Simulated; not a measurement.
# F6KYCs2, PBE: a self-consistent calculation at fixed positions

Program: an electronic-structure code (development build), plane waves with its own PAW datasets. The cell matches entry 1539460 of the Crystallography Open Database, at 0.983 times its volume per atom.

## Input

Lengths are in Å, energies in eV and positions fractional. Keys for the starting density, mixing and convergence are left out.

```yaml
crystal:
  lattice:
    - [0.0, 4.696037, 4.696037]
    - [4.696037, 0.0, 4.696037]
    - [4.696037, 4.696037, 0.0]
  atoms:
    - { symbol: F, position: [0.775, 0.225, 0.225] }
    - { symbol: F, position: [0.225, 0.775, 0.225] }
    - { symbol: F, position: [0.225, 0.775, 0.775] }
    - { symbol: F, position: [0.775, 0.225, 0.775] }
    - { symbol: F, position: [0.225, 0.225, 0.775] }
    - { symbol: F, position: [0.775, 0.775, 0.225] }
    - { symbol: K, position: [0.5, 0.5, 0.5] }
    - { symbol: "Y", position: [0.0, 0.0, 0.0] }
    - { symbol: Cs, position: [0.25, 0.25, 0.25] }
    - { symbol: Cs, position: [0.75, 0.75, 0.75] }
kpoints:
  mp_grid: { grid: [4, 4, 4], shift: [0.0, 0.0, 0.0] }
magnetization:
  spin_polarized: false
scf:
  occupations: { method: fermi_dirac }
  lower_state_search: "off"
hamiltonian:
  pseudopotentials: { kind: paw }
  xc: pbe
basis:
  ecutwfc: 420
```

## Result

- Free energy: -21594.7155 eV per cell, -2159.4716 eV per atom (its zero depends on the PAW datasets)
- Energy extrapolated to zero smearing: -21594.7155 eV per cell
- Valence electrons: 80
- k-points at the start of the run: 8
- Spin: not polarised

Electrons near each atom are the smooth valence density's integral over a sphere (radii in Å: F 0.96, K 1.40, Y 1.40, Cs 1.40). The spheres may overlap, only waves up to 11 Å⁻¹ are summed, and the values aren't ionic charges.

| Atom | Electrons |
|---|---|
| F 1 | 6.72 |
| F 2 | 6.72 |
| F 3 | 6.72 |
| F 4 | 6.72 |
| F 5 | 6.72 |
| F 6 | 6.72 |
| K 7 | 7.89 |
| Y 8 | 9.34 |
| Cs 9 | 6.68 |
| Cs 10 | 6.68 |

Long-wave Fourier components of the smooth valence density, as its integral over the cell times exp(-iG·r), in electrons:

| h k l | d, Å | Re | Im |
|---|---|---|---|
| 0 0 1 | 5.423 | 7.25 | 0.00 |
| 0 1 0 | 5.423 | 7.25 | 0.00 |
| 1 0 0 | 5.423 | 7.25 | 0.00 |
| 1 1 1 | 5.423 | 7.25 | 0.00 |
| 0 1 1 | 4.696 | 17.1 | 0.00 |
| 1 0 1 | 4.696 | 17.1 | 0.00 |
| 1 1 0 | 4.696 | 17.1 | 0.00 |
| 0 1 -1 | 3.321 | 8.09 | 0.00 |
| 1 0 -1 | 3.321 | 8.09 | 0.00 |
| 1 1 2 | 3.321 | 8.09 | 0.00 |
| 1 2 1 | 3.321 | 8.09 | 0.00 |
| 1 -1 0 | 3.321 | 8.09 | 0.00 |
| 2 1 1 | 3.321 | 8.09 | 0.00 |
| 0 1 2 | 2.832 | -1.36 | 0.00 |

This state isn't known to be the ground state.
